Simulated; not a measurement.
# Au3Y3Si4Os4, r2SCAN: a self-consistent calculation at fixed positions

Program: an electronic-structure code (development build), plane waves with its own PAW datasets. The cell is a stack of two films. It was generated, and needn't be a real material.

## Input

Lengths are in Å, energies in eV and positions fractional. Keys for the starting density, mixing and convergence are left out.

```yaml
crystal:
  lattice:
    - [4.89743, -0.061276, -0.053127]
    - [0.052023, -4.162165, -0.01867]
    - [-0.135911, 0.056259, 12.455047]
  atoms:
    - { symbol: Au, position: [0.613437, 0.966271, 0.087732] }
    - { symbol: Au, position: [0.113021, 0.937336, 0.272793] }
    - { symbol: Au, position: [0.582593, 0.959065, 0.437018] }
    - { symbol: "Y", position: [0.083946, 0.450972, 0.098456] }
    - { symbol: "Y", position: [0.592506, 0.458081, 0.266764] }
    - { symbol: "Y", position: [0.095946, 0.453243, 0.442666] }
    - { symbol: Si, position: [0.993406, 0.80868, 0.884445] }
    - { symbol: Si, position: [0.324345, 0.586753, 0.678691] }
    - { symbol: Si, position: [0.790406, 0.272353, 0.604675] }
    - { symbol: Si, position: [0.486023, 0.119215, 0.805069] }
    - { symbol: Os, position: [0.310826, 0.065025, 0.602607] }
    - { symbol: Os, position: [0.995547, 0.322442, 0.8041] }
    - { symbol: Os, position: [0.481319, 0.59826, 0.881691] }
    - { symbol: Os, position: [0.790284, 0.820522, 0.683974] }
kpoints:
  mp_grid: { grid: [4, 4, 2], shift: [0.0, 0.0, 0.0] }
magnetization:
  spin_polarized: false
scf:
  occupations: { method: fermi_dirac }
  lower_state_search: "off"
hamiltonian:
  pseudopotentials: { kind: paw }
  xc: r2scan
basis:
  ecutwfc: 500
```

## Result

- Free energy: -99218.5741 eV per cell, -7087.0410 eV per atom (its zero depends on the PAW datasets)
- Energy extrapolated to zero smearing: -99218.4310 eV per cell
- Valence electrons: 170
- k-points at the start of the run: 20
- Spin: not polarised

Electrons near each atom are the smooth valence density's integral over a sphere (radii in Å: Au 1.40, Y 1.40, Si 1.40, Os 1.40). The spheres may overlap, only waves up to 11 Å⁻¹ are summed, and the values aren't ionic charges.

| Atom | Electrons |
|---|---|
| Au 1 | 17.84 |
| Au 2 | 17.96 |
| Au 3 | 18.05 |
| Y 4 | 8.78 |
| Y 5 | 8.91 |
| Y 6 | 9.01 |
| Si 7 | 3.93 |
| Si 8 | 4.23 |
| Si 9 | 4.28 |
| Si 10 | 4.26 |
| Os 11 | 15.41 |
| Os 12 | 15.28 |
| Os 13 | 15.12 |
| Os 14 | 15.38 |

Long-wave Fourier components of the smooth valence density, as its integral over the cell times exp(-iG·r), in electrons:

| h k l | d, Å | Re | Im |
|---|---|---|---|
| 0 0 1 | 12.453 | -8.86 | 4.98 |
| 0 0 2 | 6.226 | -14.1 | -0.31 |
| 1 0 0 | 4.895 | -8.80 | 3.12 |
| 1 0 -1 | 4.590 | 3.31 | 3.82 |
| 1 0 1 | 4.523 | -4.86 | 8.20 |
| 0 1 0 | 4.161 | 22.9 | 8.08 |
| 0 0 3 | 4.151 | -5.79 | -8.37 |
| 0 1 -1 | 3.957 | -21.8 | 14.9 |
| 0 1 1 | 3.936 | -14.6 | -11.5 |
| 1 0 -2 | 3.889 | -26.8 | 1.62 |
| 1 0 2 | 3.809 | -18.4 | 1.01 |
| 0 1 -2 | 3.473 | 5.27 | 18.7 |
| 0 1 2 | 3.446 | 4.55 | -21.3 |
| 1 1 0 | 3.210 | -24.8 | -5.45 |

This state isn't known to be the ground state.
